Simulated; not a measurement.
# Hg2F6, r2SCAN0: a self-consistent calculation at fixed positions

Program: an electronic-structure code (development build), plane waves with its own PAW datasets. The cell is a known structure type with other elements put in, at an estimated volume. It was generated, and needn't be a real material.

## Input

Lengths are in Å, energies in eV and positions fractional. Keys for the starting density, mixing and convergence are left out.

```yaml
crystal:
  lattice:
    - [2.409416, 3.631161, 0.0]
    - [2.409416, -3.631161, 0.0]
    - [0.0, 0.0, -7.067622]
  atoms:
    - { symbol: Hg, position: [0.2138, 0.7862, 0.75] }
    - { symbol: Hg, position: [0.7862, 0.2138, 0.25] }
    - { symbol: F, position: [0.6004, 0.7056, 0.75] }
    - { symbol: F, position: [0.7056, 0.6004, 0.25] }
    - { symbol: F, position: [0.0338, 0.4458, 0.9315] }
    - { symbol: F, position: [0.0338, 0.4458, 0.5685] }
    - { symbol: F, position: [0.4458, 0.0338, 0.0685] }
    - { symbol: F, position: [0.4458, 0.0338, 0.4315] }
kpoints:
  mp_grid: { grid: [3, 3, 2], shift: [0, 0, 0] }
magnetization:
  spin_polarized: false
scf:
  occupations: { method: fermi_dirac }
hamiltonian:
  pseudopotentials: { kind: paw }
  xc: r2scan0
basis:
  ecutwfc: 500
```

## Result

The hybrid ran on the mesh above. Its free energy and density were then corrected to a 5×5×3 mesh, by adding the change that an r2SCAN run showed between the two meshes.

- Free energy: -32491.3936 eV per cell, -4061.4242 eV per atom (its zero depends on the PAW datasets)
- Valence electrons: 82
- k-points at the start of the run: 8
- Spin: not polarised

Electrons near each atom are the smooth valence density's integral over a sphere (radii in Å: Hg 1.40, F 0.96). The spheres may overlap, only waves up to 11 Å⁻¹ are summed, and the values aren't ionic charges.

| Atom | Electrons |
|---|---|
| Hg 1 | 19.07 |
| Hg 2 | 19.07 |
| F 3 | 6.77 |
| F 4 | 6.77 |
| F 5 | 6.75 |
| F 6 | 6.75 |
| F 7 | 6.75 |
| F 8 | 6.75 |

Long-wave Fourier components of the smooth valence density, as its integral over the cell times exp(-iG·r), in electrons:

| h k l | d, Å | Re | Im |
|---|---|---|---|
| 0 1 0 | 4.015 | 0.37 | 2.87 |
| 1 0 0 | 4.015 | 0.37 | 2.87 |
| 1 -1 0 | 3.631 | -36.2 | 0.00 |
| 0 0 2 | 3.534 | -23.9 | 0.00 |
| 0 1 1 | 3.491 | -28.3 | -6.28 |
| 0 1 -1 | 3.491 | 28.3 | 6.28 |
| 1 0 1 | 3.491 | 28.3 | 6.28 |
| 1 0 -1 | 3.491 | -28.3 | -6.28 |
| 1 -1 1 | 3.230 | -0.51 | 0.00 |
| 1 -1 -1 | 3.230 | 0.51 | 0.00 |
| 0 1 2 | 2.653 | 0.62 | -11.5 |
| 0 1 -2 | 2.653 | 0.62 | -11.5 |
| 1 0 2 | 2.653 | 0.62 | -11.5 |
| 1 0 -2 | 2.653 | 0.62 | -11.5 |

This state isn't known to be the ground state.
